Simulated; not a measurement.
# Ca4Cu2O6, r2SCAN +U: a self-consistent calculation at fixed positions

Program: an electronic-structure code (development build), plane waves with its own PAW datasets. The cell matches entry 2002257 of the Crystallography Open Database, at 1.041 times its volume per atom.

## Input

Lengths are in Å, energies in eV and positions fractional. Keys for the starting density, mixing and convergence are left out.

```yaml
crystal:
  lattice:
    - [0.0, 3.83022816, 0.0]
    - [6.202456, -1.91511408, 1.65158952]
    - [-12.404912, 0.0, 3.30317904]
  atoms:
    - { symbol: Ca, position: [0.325, 0.65, 0.175] }
    - { symbol: Ca, position: [0.825, 0.65, 0.675] }
    - { symbol: Ca, position: [0.175, 0.35, 0.325] }
    - { symbol: Ca, position: [0.675, 0.35, 0.825] }
    - { symbol: Cu, position: [0.0, 0.0, 0.5], spin: 1.0 }
    - { symbol: Cu, position: [0.5, 0.0, 0.0], spin: -1.0 }
    - { symbol: O, position: [0.42, 0.84, 0.08] }
    - { symbol: O, position: [0.92, 0.84, 0.58] }
    - { symbol: O, position: [0.08, 0.16, 0.42] }
    - { symbol: O, position: [0.58, 0.16, 0.92] }
    - { symbol: O, position: [0.0, 0.0, 0.0] }
    - { symbol: O, position: [0.5, 0.0, 0.5] }
kpoints:
  mp_grid: { grid: [6, 6, 3], shift: [0.0, 0.5, 0.0] }
magnetization:
  spin_polarized: true
scf:
  occupations: { method: fermi_dirac, width: 0.013 }
hamiltonian:
  pseudopotentials: { kind: paw }
  xc: r2scan
  hubbard:
    projectors: all-electron-ortho-atomic
    sites: [{ species: Cu, l: d, u_eff: 4.97 }]
basis:
  ecutwfc: 500
```

## Result

- Free energy: -23971.8363 eV per cell, -1997.6530 eV per atom (its zero depends on the PAW datasets)
- Energy extrapolated to zero smearing: -23971.8363 eV per cell
- Valence electrons: 114
- k-points at the start of the run: 33
- Spin: collinear
- Total spin moment of the cell: about 0.0 μB

Electrons near each atom are the smooth valence density's integral over a sphere (radii in Å: Ca 1.40, Cu 1.40, O 0.95). The spheres may overlap, only waves up to 11 Å⁻¹ are summed, and the values aren't ionic charges. The spin moments are the program's own, from other spheres that don't overlap.

| Atom | Electrons | Spin moment, μB |
|---|---|---|
| Ca 1 | 8.54 | 0.00 |
| Ca 2 | 8.54 | 0.00 |
| Ca 3 | 8.54 | 0.00 |
| Ca 4 | 8.54 | 0.00 |
| Cu 5 | 19.11 | 0.67 |
| Cu 6 | 19.11 | -0.67 |
| O 7 | 5.68 | -0.10 |
| O 8 | 5.68 | 0.10 |
| O 9 | 5.68 | 0.10 |
| O 10 | 5.68 | -0.10 |
| O 11 | 5.75 | -0.13 |
| O 12 | 5.75 | 0.13 |

Long-wave Fourier components of the smooth valence density, as its integral over the cell times exp(-iG·r), in electrons:

| h k l | d, Å | Re | Im |
|---|---|---|---|
| 0 1 -2 | 6.202 | 26.4 | 0.00 |
| 1 0 -1 | 3.660 | -16.5 | 0.00 |
| 1 -1 1 | 3.660 | -16.5 | 0.00 |
| 0 0 2 | 3.192 | 35.4 | 0.00 |
| 0 1 0 | 3.192 | 35.4 | 0.00 |
| 0 2 -4 | 3.101 | 7.77 | 0.00 |
| 1 1 -3 | 2.810 | -22.1 | 0.00 |
| 1 -2 3 | 2.810 | -22.1 | 0.00 |
| 0 1 -4 | 2.581 | 37.5 | 0.00 |
| 0 2 -2 | 2.581 | 37.5 | 0.00 |
| 1 0 1 | 2.502 | -53.3 | 0.00 |
| 1 -1 -1 | 2.502 | -53.3 | 0.00 |
| 1 0 -3 | 2.320 | -6.23 | 0.00 |
| 1 1 -1 | 2.320 | -6.23 | 0.00 |

This state isn't known to be the ground state.
